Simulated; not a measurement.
# Nb2Te4, PBE with spin-orbit coupling: a self-consistent calculation at fixed positions

Program: an electronic-structure code (development build), plane waves with its own PAW datasets. The cell is a known structure type with other elements put in, then strained and with its atoms displaced. It was generated, and needn't be a real material.

## Input

Lengths are in Å, energies in eV and positions fractional. Keys for the starting density, mixing and convergence are left out.

```yaml
crystal:
  lattice:
    - [3.658348, -0.012486, 0.020595]
    - [-1.839988, 3.215721, 0.000167]
    - [0.075034, 0.044025, 13.40199]
  atoms:
    - { symbol: Nb, position: [0.00837, 0.030914, 0.25274] }
    - { symbol: Nb, position: [0.98457, 0.998996, 0.739309] }
    - { symbol: Te, position: [0.342629, 0.610742, 0.360619] }
    - { symbol: Te, position: [0.613372, 0.317974, 0.892116] }
    - { symbol: Te, position: [0.363766, 0.698781, 0.091269] }
    - { symbol: Te, position: [0.633175, 0.293987, 0.602257] }
kpoints:
  mp_grid: { grid: [6, 6, 2], shift: [0.0, 0.0, 0.0] }
magnetization:
  noncollinear: true
  spin_orbit: true
scf:
  occupations: { method: fermi_dirac }
hamiltonian:
  pseudopotentials: { kind: paw_fr }
  xc: pbe
basis:
  ecutwfc: 420
```

## Result

- Free energy: -37038.0963 eV per cell, -6173.0161 eV per atom (its zero depends on the PAW datasets)
- Energy extrapolated to zero smearing: -37038.0149 eV per cell
- Valence electrons: 90
- k-points at the start of the run: 40
- Spin: spinor wavefunctions, with every site's spin moment under 0.01 μB

Electrons near each atom are the smooth valence density's integral over a sphere (radii in Å: Nb 1.40, Te 1.40). The spheres may overlap, only waves up to 11 Å⁻¹ are summed, and the values aren't ionic charges.

| Atom | Electrons |
|---|---|
| Nb 1 | 11.54 |
| Nb 2 | 11.19 |
| Te 3 | 14.48 |
| Te 4 | 14.10 |
| Te 5 | 14.05 |
| Te 6 | 14.19 |

Long-wave Fourier components of the smooth valence density, as its integral over the cell times exp(-iG·r), in electrons:

| h k l | d, Å | Re | Im |
|---|---|---|---|
| 0 0 1 | 13.401 | 1.70 | -1.32 |
| 0 0 2 | 6.701 | -12.0 | 0.13 |
| 0 0 3 | 4.467 | 10.0 | 4.55 |
| 0 0 4 | 3.350 | -19.6 | -11.2 |
| 0 1 0 | 3.209 | -3.17 | -4.21 |
| 1 -1 0 | 3.188 | 0.18 | 2.15 |
| 1 0 0 | 3.169 | -11.5 | -1.60 |
| 0 1 1 | 3.126 | 20.1 | 7.76 |
| 0 1 -1 | 3.116 | -18.9 | 1.01 |
| 1 -1 1 | 3.106 | 21.0 | -1.21 |
| 1 -1 -1 | 3.096 | -25.0 | 1.38 |
| 1 0 1 | 3.093 | -22.4 | -2.85 |
| 1 0 -1 | 3.075 | 16.3 | -0.78 |
| 0 1 2 | 2.902 | -12.4 | -6.69 |

This state isn't known to be the ground state.
